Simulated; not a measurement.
# Pd2Cl4, r2SCAN: a self-consistent calculation at fixed positions

Program: an electronic-structure code (development build), plane waves with its own PAW datasets. The cell is strained, with displaced atoms. It was generated, and needn't be a real material.

## Input

Lengths are in Å, energies in eV and positions fractional. Keys for the starting density, mixing and convergence are left out.

```yaml
crystal:
  lattice:
    - [3.84081, 0.019804, 0.002031]
    - [0.017361, 3.32267, -0.000452]
    - [0.005864, -0.001487, 10.933808]
  atoms:
    - { symbol: Pd, position: [0.072355, 0.511625, 0.01484] }
    - { symbol: Pd, position: [0.492644, 0.988733, 0.510253] }
    - { symbol: Cl, position: [0.203355, 0.96885, 0.118476] }
    - { symbol: Cl, position: [0.320189, 0.463529, 0.633849] }
    - { symbol: Cl, position: [0.689252, 0.453743, 0.370687] }
    - { symbol: Cl, position: [0.835671, 0.023789, 0.87616] }
kpoints:
  mp_grid: { grid: [5, 5, 2], shift: [0.5, 0.5, 0.5] }
magnetization:
  spin_polarized: false
scf:
  occupations: { method: methfessel_paxton, width: 0.0376 }
  lower_state_search: "off"
hamiltonian:
  pseudopotentials: { kind: paw }
  xc: r2scan
basis:
  ecutwfc: 500
```

## Result

- Free energy: -18307.9557 eV per cell, -3051.3260 eV per atom (its zero depends on the PAW datasets)
- Energy extrapolated to zero smearing: -18307.9557 eV per cell
- Valence electrons: 64
- k-points at the start of the run: 25
- Spin: not polarised

Electrons near each atom are the smooth valence density's integral over a sphere (radii in Å: Pd 1.40, Cl 1.28). The spheres may overlap, only waves up to 11 Å⁻¹ are summed, and the values aren't ionic charges.

| Atom | Electrons |
|---|---|
| Pd 1 | 17.81 |
| Pd 2 | 17.44 |
| Cl 3 | 6.73 |
| Cl 4 | 6.35 |
| Cl 5 | 6.23 |
| Cl 6 | 6.21 |

Long-wave Fourier components of the smooth valence density, as the integral over the cell of the density times exp(-iG·r), in electrons:

| h k l | d, Å | Re | Im |
|---|---|---|---|
| 0 0 1 | 10.934 | 0.57 | -0.20 |
| 0 0 2 | 5.467 | 30.2 | -4.76 |
| 1 0 0 | 3.841 | -1.35 | -6.84 |
| 0 0 3 | 3.645 | 0.88 | -1.68 |
| 1 0 1 | 3.625 | 29.4 | -7.07 |
| 1 0 -1 | 3.622 | 29.6 | -4.21 |
| 0 1 0 | 3.322 | 0.16 | -0.07 |
| 0 1 -1 | 3.179 | -14.6 | -0.38 |
| 0 1 1 | 3.179 | -13.0 | 3.40 |
| 1 0 2 | 3.144 | -15.2 | -5.25 |
| 1 0 -2 | 3.141 | 13.3 | -6.31 |
| 0 1 -2 | 2.840 | -0.66 | 1.05 |
| 0 1 2 | 2.839 | 2.47 | 2.45 |
| 0 0 4 | 2.733 | 8.51 | -6.82 |

This state isn't known to be the ground state.
